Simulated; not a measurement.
# O4YBrSb2, r2SCAN: a self-consistent calculation at fixed positions

Program: an electronic-structure code (development build), plane waves with its own PAW datasets. The cell is a known structure type with other elements put in, at an estimated volume. It was generated, and needn't be a real material.

## Input

Lengths are in Å, energies in eV and positions fractional. Keys for the starting density, mixing and convergence are left out.

```yaml
crystal:
  lattice:
    - [3.852073, 0.0, 0.0]
    - [0.0, 3.852073, 0.0]
    - [0.0, 0.0, 8.891401]
  atoms:
    - { symbol: O, position: [0.5, 0.0, 0.846] }
    - { symbol: O, position: [0.0, 0.5, 0.846] }
    - { symbol: O, position: [0.5, 0.0, 0.154] }
    - { symbol: O, position: [0.0, 0.5, 0.154] }
    - { symbol: "Y", position: [0.0, 0.0, 0.0] }
    - { symbol: Br, position: [0.0, 0.0, 0.5] }
    - { symbol: Sb, position: [0.5, 0.5, 0.7193] }
    - { symbol: Sb, position: [0.5, 0.5, 0.2807] }
kpoints:
  mp_grid: { grid: [5, 5, 2], shift: [0.5, 0.5, 0.0] }
magnetization:
  spin_polarized: false
scf:
  occupations: { method: fermi_dirac, width: 0.0551 }
  lower_state_search: "off"
hamiltonian:
  pseudopotentials: { kind: paw }
  xc: r2scan
basis:
  ecutwfc: 500
```

## Result

- Free energy: -21931.6151 eV per cell, -2741.4519 eV per atom (its zero depends on the PAW datasets)
- Energy extrapolated to zero smearing: -21931.6151 eV per cell
- Valence electrons: 72
- k-points at the start of the run: 12
- Spin: not polarised

Electrons near each atom are the smooth valence density's integral over a sphere (radii in Å: O 0.95, Y 1.40, Br 1.40, Sb 1.40). The spheres may overlap, only waves up to 11 Å⁻¹ are summed, and the values aren't ionic charges.

| Atom | Electrons |
|---|---|
| O 1 | 5.71 |
| O 2 | 5.71 |
| O 3 | 5.71 |
| O 4 | 5.71 |
| Y 5 | 8.91 |
| Br 6 | 6.10 |
| Sb 7 | 12.85 |
| Sb 8 | 12.85 |

Long-wave Fourier components of the smooth valence density, as the integral over the cell of the density times exp(-iG·r), in electrons:

| h k l | d, Å | Re | Im |
|---|---|---|---|
| 0 0 1 | 8.891 | 11.4 | 0.00 |
| 0 0 2 | 4.446 | -16.2 | 0.00 |
| 0 1 0 | 3.852 | -9.85 | 0.00 |
| 1 0 0 | 3.852 | -9.85 | 0.00 |
| 0 1 1 | 3.535 | 6.43 | 0.00 |
| 0 1 -1 | 3.535 | 6.43 | 0.00 |
| 1 0 1 | 3.535 | 6.43 | 0.00 |
| 1 0 -1 | 3.535 | 6.43 | 0.00 |
| 0 0 3 | 2.964 | -5.58 | 0.00 |
| 0 1 2 | 2.911 | 23.6 | 0.00 |
| 0 1 -2 | 2.911 | 23.6 | 0.00 |
| 1 0 2 | 2.911 | 23.6 | 0.00 |
| 1 0 -2 | 2.911 | 23.6 | 0.00 |
| 1 1 0 | 2.724 | 6.24 | 0.00 |

This state isn't known to be the ground state.
